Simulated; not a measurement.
# Be2Li2P2, r2SCAN: a self-consistent calculation at fixed positions

Program: an electronic-structure code (development build), plane waves with its own PAW datasets. The cell is strained, with displaced atoms. It was generated, and needn't be a real material.

## Input

Lengths are in Å, energies in eV and positions fractional. Keys for the starting density, mixing and convergence are left out.

```yaml
crystal:
  lattice:
    - [3.546314, 0.039199, -0.085351]
    - [0.039199, 3.694401, 0.073162]
    - [-0.142338, 0.122011, 6.147646]
  atoms:
    - { symbol: Be, position: [0.970907, 0.013152, 0.994849] }
    - { symbol: Be, position: [0.527437, 0.50425, 0.024925] }
    - { symbol: Li, position: [0.489777, 0.995876, 0.661148] }
    - { symbol: Li, position: [0.99303, 0.499964, 0.33968] }
    - { symbol: P, position: [0.449681, 0.001602, 0.210406] }
    - { symbol: P, position: [0.018573, 0.506688, 0.774762] }
kpoints:
  mp_grid: { grid: [5, 5, 3], shift: [0.0, 0.0, 0.0] }
magnetization:
  spin_polarized: false
scf:
  occupations: { method: fermi_dirac }
  lower_state_search: "off"
hamiltonian:
  pseudopotentials: { kind: paw }
  xc: r2scan
basis:
  ecutwfc: 500
```

## Result

- Free energy: -2118.7521 eV per cell, -353.1254 eV per atom (its zero depends on the PAW datasets)
- Energy extrapolated to zero smearing: -2118.7519 eV per cell
- Valence electrons: 20
- k-points at the start of the run: 38
- Spin: not polarised

Electrons near each atom are the smooth valence density's integral over a sphere (radii in Å: Be 1.31, Li 1.40, P 1.39). The spheres may overlap, only waves up to 11 Å⁻¹ are summed, and the values aren't ionic charges.

| Atom | Electrons |
|---|---|
| Be 1 | 2.19 |
| Be 2 | 2.14 |
| Li 3 | 2.73 |
| Li 4 | 2.73 |
| P 5 | 4.82 |
| P 6 | 4.68 |

Long-wave Fourier components of the smooth valence density, as the integral over the cell of the density times exp(-iG·r), in electrons:

| h k l | d, Å | Re | Im |
|---|---|---|---|
| 0 0 1 | 6.139 | 1.85 | -0.06 |
| 0 1 0 | 3.692 | 0.02 | 0.10 |
| 1 0 0 | 3.543 | 0.09 | -0.82 |
| 0 1 1 | 3.222 | 0.07 | -0.96 |
| 1 0 -1 | 3.134 | 0.05 | -0.81 |
| 0 1 -1 | 3.108 | 0.35 | 0.57 |
| 0 0 2 | 3.069 | -4.04 | -0.47 |
| 1 0 1 | 3.007 | -0.32 | 0.52 |
| 1 1 0 | 2.586 | -5.10 | -0.47 |
| 1 -1 0 | 2.527 | -4.92 | -0.40 |
| 0 1 2 | 2.409 | 0.08 | -3.75 |
| 1 -1 -1 | 2.389 | 2.25 | 0.12 |
| 1 1 -1 | 2.389 | 2.23 | 0.10 |
| 1 1 1 | 2.378 | 1.50 | -0.03 |

This state isn't known to be the ground state.
